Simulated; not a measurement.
# F6PdCs2, a composed functional: a self-consistent calculation at fixed positions

Program: an electronic-structure code (development build), plane waves with its own PAW datasets. The cell is strained, with displaced atoms. It was generated, and needn't be a real material.

## Input

Lengths are in Å, energies in eV and positions fractional. Keys for the starting density, mixing and convergence are left out.

```yaml
crystal:
  lattice:
    - [-0.001844, 4.340415, 4.34053]
    - [4.339366, 0.000306, 4.33838]
    - [4.342202, 4.341102, -0.00253]
  atoms:
    - { symbol: F, position: [0.791599, 0.212921, 0.211253] }
    - { symbol: F, position: [0.210611, 0.782546, 0.19929] }
    - { symbol: F, position: [0.208969, 0.774155, 0.821546] }
    - { symbol: F, position: [0.768659, 0.205172, 0.81133] }
    - { symbol: F, position: [0.223108, 0.193071, 0.809793] }
    - { symbol: F, position: [0.765302, 0.807518, 0.210529] }
    - { symbol: Pd, position: [0.979018, 0.031661, 0.005711] }
    - { symbol: Cs, position: [0.227999, 0.265545, 0.287993] }
    - { symbol: Cs, position: [0.715807, 0.744917, 0.736107] }
kpoints:
  mp_grid: { grid: [4, 4, 4], shift: [0.0, 0.0, 0.0] }
magnetization:
  spin_polarized: false
scf:
  occupations: { method: fermi_dirac, width: 0.0722 }
  lower_state_search: "off"
hamiltonian:
  pseudopotentials: { kind: paw }
  xc:
    exchange: { pbe: { weight: 1.0, kappa: 1.272, mu: 0.1127 } }
    correlation: lda
basis:
  ecutwfc: 420
```

## Result

- Free energy: -23047.0221 eV per cell, -2560.7802 eV per atom (its zero depends on the PAW datasets)
- Energy extrapolated to zero smearing: -23047.0221 eV per cell
- Valence electrons: 78
- k-points at the start of the run: 36
- Spin: not polarised

Electrons near each atom are the smooth valence density's integral over a sphere (radii in Å: F 0.96, Pd 1.40, Cs 1.40). The spheres may overlap, only waves up to 11 Å⁻¹ are summed, and the values aren't ionic charges.

| Atom | Electrons |
|---|---|
| F 1 | 6.90 |
| F 2 | 6.75 |
| F 3 | 6.73 |
| F 4 | 6.81 |
| F 5 | 6.80 |
| F 6 | 6.72 |
| Pd 7 | 19.57 |
| Cs 8 | 6.73 |
| Cs 9 | 6.74 |

Long-wave Fourier components of the smooth valence density, as its integral over the cell times exp(-iG·r), in electrons:

| h k l | d, Å | Re | Im |
|---|---|---|---|
| 0 0 1 | 5.015 | 25.7 | -1.23 |
| 1 0 0 | 5.014 | 21.6 | 2.01 |
| 1 1 1 | 5.011 | 27.4 | -1.27 |
| 0 1 0 | 5.011 | 23.9 | -2.54 |
| 0 1 1 | 4.342 | 17.9 | -2.25 |
| 1 1 0 | 4.341 | 17.8 | -0.99 |
| 1 0 1 | 4.341 | 17.9 | -1.65 |
| 1 0 -1 | 3.071 | 9.24 | 2.63 |
| 1 1 2 | 3.070 | 10.3 | -1.48 |
| 0 1 -1 | 3.069 | 10.6 | -1.22 |
| 1 -1 0 | 3.069 | 7.75 | 5.61 |
| 2 1 1 | 3.069 | 8.10 | -0.35 |
| 1 2 1 | 3.068 | 8.56 | -1.48 |
| 0 1 2 | 2.619 | 10.7 | -2.18 |

This state isn't known to be the ground state.
